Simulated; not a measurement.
# CeSm2Si2, r2SCAN: a self-consistent calculation at fixed positions

Program: an electronic-structure code (development build), plane waves with its own PAW datasets. The cell is a known structure type with other elements put in, then strained and with its atoms displaced. It was generated, and needn't be a real material.

## Input

Lengths are in Å, energies in eV and positions fractional. Keys for the starting density, mixing and convergence are left out.

```yaml
crystal:
  lattice:
    - [0.048477, 4.446786, -0.047106]
    - [4.682674, 0.048477, 0.090354]
    - [2.256166, 2.304673, -5.344307]
  atoms:
    - { symbol: Ce, position: [0.008091, 0.01333, 0.986891] }
    - { symbol: Sm, position: [0.713753, 0.261609, 0.506753] }
    - { symbol: Sm, position: [0.258001, 0.756831, 0.469867] }
    - { symbol: Si, position: [0.377978, 0.374242, 0.251295] }
    - { symbol: Si, position: [0.572378, 0.602459, 0.775598] }
kpoints:
  mp_grid: { grid: [5, 4, 4], shift: [0.5, 0.0, 0.5] }
magnetization:
  spin_polarized: false
scf:
  occupations: { method: gaussian, width: 0.0118 }
  lower_state_search: standard
hamiltonian:
  pseudopotentials: { kind: paw }
  xc: r2scan
basis:
  ecutwfc: 500
```

## Result

- Free energy: -24373.7777 eV per cell, -4874.7555 eV per atom (its zero depends on the PAW datasets)
- Energy extrapolated to zero smearing: -24373.7773 eV per cell
- Valence electrons: 52
- k-points at the start of the run: 40
- Spin: not polarised

Electrons near each atom are the smooth valence density's integral over a sphere (radii in Å: Ce 1.40, Sm 1.40, Si 1.40). The spheres may overlap, only waves up to 11 Å⁻¹ are summed, and the values aren't ionic charges.

| Atom | Electrons |
|---|---|
| Ce 1 | 9.31 |
| Sm 2 | 14.14 |
| Sm 3 | 14.12 |
| Si 4 | 3.71 |
| Si 5 | 3.52 |

Long-wave Fourier components of the smooth valence density, as its integral over the cell times exp(-iG·r), in electrons:

| h k l | d, Å | Re | Im |
|---|---|---|---|
| 0 0 1 | 5.362 | -16.5 | -1.21 |
| 0 1 0 | 4.353 | 3.43 | -0.88 |
| 0 1 1 | 4.227 | 6.96 | 0.08 |
| 1 0 1 | 4.138 | 4.82 | 0.12 |
| 1 0 0 | 4.075 | 0.31 | -1.18 |
| 1 1 1 | 3.259 | -10.7 | -1.84 |
| 1 -1 0 | 3.188 | -10.3 | -2.29 |
| 0 1 -1 | 2.897 | 3.78 | -0.27 |
| 1 0 2 | 2.816 | 6.89 | 0.77 |
| 1 1 0 | 2.799 | 20.3 | 0.07 |
| 1 -1 1 | 2.793 | 19.5 | 3.92 |
| 0 1 2 | 2.787 | 1.22 | -0.13 |
| 1 1 2 | 2.770 | 19.2 | 2.88 |
| 1 0 -1 | 2.756 | 8.69 | -0.22 |

This state isn't known to be the ground state.
